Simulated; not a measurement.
# Rb2Sm2Be2Se6, a composed functional: a self-consistent calculation at fixed positions

Program: an electronic-structure code (development build), plane waves with its own PAW datasets. The cell is disordered. It was generated, and needn't be a real material.

## Input

Lengths are in Å, energies in eV and positions fractional. Keys for the starting density, mixing and convergence are left out.

```yaml
crystal:
  lattice:
    - [7.231693, 0.342916, -0.425051]
    - [-0.128172, 7.10456, 0.385256]
    - [-1.114656, 0.158745, 7.948391]
  atoms:
    - { symbol: Rb, position: [0.998166, 0.768517, 0.557883] }
    - { symbol: Rb, position: [0.888987, 0.798562, 0.037202] }
    - { symbol: Sm, position: [0.428137, 0.584848, 0.206215] }
    - { symbol: Sm, position: [0.571505, 0.266169, 0.624778] }
    - { symbol: Be, position: [0.013036, 0.218457, 0.645381] }
    - { symbol: Be, position: [0.536788, 0.84797, 0.510492] }
    - { symbol: Se, position: [0.59008, 0.140074, 0.16686] }
    - { symbol: Se, position: [0.303171, 0.082627, 0.884949] }
    - { symbol: Se, position: [0.05712, 0.327037, 0.074285] }
    - { symbol: Se, position: [0.856913, 0.377288, 0.337115] }
    - { symbol: Se, position: [0.262049, 0.019469, 0.275735] }
    - { symbol: Se, position: [0.446736, 0.725195, 0.804254] }
kpoints:
  mp_grid: { grid: [3, 3, 3], shift: [0.0, 0.5, 0.0] }
magnetization:
  spin_polarized: false
scf:
  occupations: { method: fermi_dirac }
  lower_state_search: standard
hamiltonian:
  pseudopotentials: { kind: paw }
  xc: { exchange: r2scan, correlation: pbesol }
basis:
  ecutwfc: 500
```

## Result

- Free energy: -56191.6841 eV per cell, -4682.6403 eV per atom (its zero depends on the PAW datasets)
- Energy extrapolated to zero smearing: -56191.5249 eV per cell
- Valence electrons: 150
- k-points at the start of the run: 14
- Spin: not polarised

Electrons near each atom are the smooth valence density's integral over a sphere (radii in Å: Rb 1.40, Sm 1.40, Be 1.31, Se 1.40). The spheres may overlap, only waves up to 11 Å⁻¹ are summed, and the values aren't ionic charges.

| Atom | Electrons |
|---|---|
| Rb 1 | 7.47 |
| Rb 2 | 7.47 |
| Sm 3 | 13.57 |
| Sm 4 | 13.57 |
| Be 5 | 1.18 |
| Be 6 | 1.27 |
| Se 7 | 14.80 |
| Se 8 | 14.81 |
| Se 9 | 14.81 |
| Se 10 | 14.88 |
| Se 11 | 14.88 |
| Se 12 | 14.90 |

Long-wave Fourier components of the smooth valence density, as its integral over the cell times exp(-iG·r), in electrons:

| h k l | d, Å | Re | Im |
|---|---|---|---|
| 0 0 1 | 7.846 | 18.5 | -24.6 |
| 1 0 0 | 7.106 | -21.0 | -14.1 |
| 0 1 0 | 7.089 | 8.32 | -21.7 |
| 1 0 -1 | 5.878 | -7.13 | -4.75 |
| 0 1 1 | 5.490 | -10.4 | 4.15 |
| 1 1 0 | 5.127 | -1.04 | -24.3 |
| 0 1 -1 | 5.057 | 26.4 | -7.01 |
| 1 -1 0 | 4.917 | -19.0 | -14.7 |
| 1 0 1 | 4.814 | 2.69 | -29.1 |
| 1 -1 -1 | 4.587 | 7.75 | 6.59 |
| 1 1 -1 | 4.466 | -10.9 | -9.45 |
| 1 1 1 | 4.137 | -25.5 | -7.70 |
| 0 0 2 | 3.923 | -24.2 | -8.42 |
| 1 -1 1 | 3.844 | 9.19 | 29.0 |

This state isn't known to be the ground state.
